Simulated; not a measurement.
# Dy2H6O6, PBE +U: a self-consistent calculation at fixed positions

Program: an electronic-structure code (development build), plane waves with its own PAW datasets. The cell is strained, with displaced atoms. It was generated, and needn't be a real material.

## Input

Lengths are in Å, energies in eV and positions fractional. Keys for the starting density, mixing and convergence are left out.

```yaml
crystal:
  lattice:
    - [6.370957, 0.035114, -0.10126]
    - [-3.155069, 5.457012, 0.217323]
    - [-0.057621, 0.10953, 3.567425]
  atoms:
    - { symbol: Dy, position: [0.351279, 0.667384, 0.244391] }
    - { symbol: Dy, position: [0.658973, 0.324509, 0.748113] }
    - { symbol: H, position: [0.285083, 0.154785, 0.226866] }
    - { symbol: H, position: [0.117089, 0.287458, 0.767515] }
    - { symbol: H, position: [0.846704, 0.146437, 0.273464] }
    - { symbol: H, position: [0.716767, 0.845072, 0.746683] }
    - { symbol: H, position: [0.866858, 0.715753, 0.232486] }
    - { symbol: H, position: [0.139179, 0.855462, 0.746158] }
    - { symbol: O, position: [0.408694, 0.31809, 0.228432] }
    - { symbol: O, position: [0.090324, 0.407746, 0.72992] }
    - { symbol: O, position: [0.694217, 0.08036, 0.27072] }
    - { symbol: O, position: [0.58835, 0.670249, 0.774453] }
    - { symbol: O, position: [0.914832, 0.606887, 0.261006] }
    - { symbol: O, position: [0.31575, 0.914433, 0.743095] }
kpoints:
  mp_grid: { grid: [3, 4, 5], shift: [0.0, 0.5, 0.5] }
magnetization:
  spin_polarized: false
scf:
  occupations: { method: fermi_dirac, width: 0.059 }
hamiltonian:
  pseudopotentials: { kind: paw }
  xc: pbe
  hubbard:
    sites: [{ species: Dy, l: f, u_eff: 5.07 }]
    projectors: all-electron-ortho-atomic
total_charge: -1
basis:
  ecutwfc: 420
```

## Result

- Free energy: -24698.6150 eV per cell, -1764.1868 eV per atom (its zero depends on the PAW datasets)
- Energy extrapolated to zero smearing: -24698.5533 eV per cell
- Valence electrons: 83
- k-points at the start of the run: 30
- Spin: not polarised

Electrons near each atom are the smooth valence density's integral over a sphere (radii in Å: Dy 1.40, H 0.66, O 0.95). The spheres may overlap, only waves up to 11 Å⁻¹ are summed, and the values aren't ionic charges.

| Atom | Electrons |
|---|---|
| Dy 1 | 18.04 |
| Dy 2 | 18.01 |
| H 3 | 1.16 |
| H 4 | 1.42 |
| H 5 | 1.46 |
| H 6 | 1.01 |
| H 7 | 1.35 |
| H 8 | 1.00 |
| O 9 | 5.94 |
| O 10 | 6.00 |
| O 11 | 6.02 |
| O 12 | 5.89 |
| O 13 | 5.96 |
| O 14 | 5.87 |

Eigenvalues of the Hubbard occupation matrices (for one spin):

- Dy 1 4f: 0.01 0.01 0.75 1.00 1.00 1.00 1.00
- Dy 2 4f: 0.01 0.01 0.76 1.00 1.00 1.00 1.00

Long-wave Fourier components of the smooth valence density, as its integral over the cell times exp(-iG·r), in electrons:

| h k l | d, Å | Re | Im |
|---|---|---|---|
| 1 0 0 | 5.533 | -21.8 | 0.60 |
| 1 -1 0 | 5.473 | -17.6 | 0.91 |
| 0 1 0 | 5.467 | -19.1 | -0.01 |
| 0 0 1 | 3.561 | 0.02 | -0.01 |
| 2 -1 0 | 3.184 | 14.5 | -1.95 |
| 1 1 0 | 3.180 | 16.3 | 0.40 |
| 1 -2 0 | 3.146 | 14.4 | -1.94 |
| 0 1 1 | 3.071 | 13.9 | 0.85 |
| 1 -1 -1 | 3.068 | -12.6 | 1.68 |
| 1 0 1 | 2.998 | -13.7 | -0.45 |
| 1 0 -1 | 2.991 | 10.2 | -1.17 |
| 1 -1 1 | 2.908 | 16.2 | -1.77 |
| 0 1 -1 | 2.903 | -14.9 | 0.89 |
| 2 0 0 | 2.767 | -8.48 | 0.88 |

This state isn't known to be the ground state.
